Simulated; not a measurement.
# Pd4Sb8, a composed functional: a self-consistent calculation at fixed positions

Program: an electronic-structure code (development build), plane waves with its own PAW datasets. The cell is a known structure type with other elements put in, at an estimated volume. It was generated, and needn't be a real material.

## Input

Lengths are in Å, energies in eV and positions fractional. Keys for the starting density, mixing and convergence are left out.

```yaml
crystal:
  lattice:
    - [6.596363, 0.0, 0.0]
    - [0.0, 6.596363, 0.0]
    - [0.0, 0.0, 6.596363]
  atoms:
    - { symbol: Pd, position: [0.0, 0.0, 0.0] }
    - { symbol: Pd, position: [0.5, 0.0, 0.5] }
    - { symbol: Pd, position: [0.5, 0.5, 0.0] }
    - { symbol: Pd, position: [0.0, 0.5, 0.5] }
    - { symbol: Sb, position: [0.376, 0.376, 0.376] }
    - { symbol: Sb, position: [0.124, 0.624, 0.876] }
    - { symbol: Sb, position: [0.876, 0.124, 0.624] }
    - { symbol: Sb, position: [0.624, 0.876, 0.124] }
    - { symbol: Sb, position: [0.624, 0.624, 0.624] }
    - { symbol: Sb, position: [0.876, 0.376, 0.124] }
    - { symbol: Sb, position: [0.124, 0.876, 0.376] }
    - { symbol: Sb, position: [0.376, 0.124, 0.876] }
kpoints:
  mp_grid: { grid: [3, 3, 3], shift: [0.5, 0.5, 0.5] }
magnetization:
  spin_polarized: false
scf:
  occupations: { method: fermi_dirac }
  lower_state_search: "off"
hamiltonian:
  pseudopotentials: { kind: paw }
  xc:
    exchange: { pbe: { weight: 1.0, kappa: 0.611, mu: 0.1818 } }
    correlation: { pbe: { weight: 1.0, beta: 0.0794 } }
basis:
  ecutwfc: 420
```

## Result

- Free energy: -79294.1964 eV per cell, -6607.8497 eV per atom (its zero depends on the PAW datasets)
- Energy extrapolated to zero smearing: -79294.1375 eV per cell
- Valence electrons: 192
- k-points at the start of the run: 4
- Spin: not polarised

Electrons near each atom are the smooth valence density's integral over a sphere (radii in Å: Pd 1.40, Sb 1.40). The spheres may overlap, only waves up to 11 Å⁻¹ are summed, and the values aren't ionic charges.

| Atom | Electrons |
|---|---|
| Pd 1 | 17.36 |
| Pd 2 | 17.36 |
| Pd 3 | 17.36 |
| Pd 4 | 17.36 |
| Sb 5 | 13.06 |
| Sb 6 | 13.06 |
| Sb 7 | 13.06 |
| Sb 8 | 13.06 |
| Sb 9 | 13.06 |
| Sb 10 | 13.06 |
| Sb 11 | 13.06 |
| Sb 12 | 13.06 |

Long-wave Fourier components of the smooth valence density, as its integral over the cell times exp(-iG·r), in electrons:

| h k l | d, Å | Re | Im |
|---|---|---|---|
| 1 1 1 | 3.808 | 24.2 | 0.00 |
| 1 1 -1 | 3.808 | 24.2 | 0.00 |
| 1 -1 1 | 3.808 | 24.2 | 0.00 |
| 1 -1 -1 | 3.808 | 24.2 | 0.00 |
| 0 0 2 | 3.298 | 50.9 | 0.00 |
| 0 2 0 | 3.298 | 50.9 | 0.00 |
| 2 0 0 | 3.298 | 50.9 | 0.00 |
| 0 2 1 | 2.950 | 48.9 | 0.00 |
| 0 2 -1 | 2.950 | -48.9 | 0.00 |
| 1 0 2 | 2.950 | 48.9 | 0.00 |
| 1 0 -2 | 2.950 | -48.9 | 0.00 |
| 2 1 0 | 2.950 | 48.9 | 0.00 |
| 2 -1 0 | 2.950 | -48.9 | 0.00 |
| 1 1 2 | 2.693 | -32.1 | 0.00 |

This state isn't known to be the ground state.
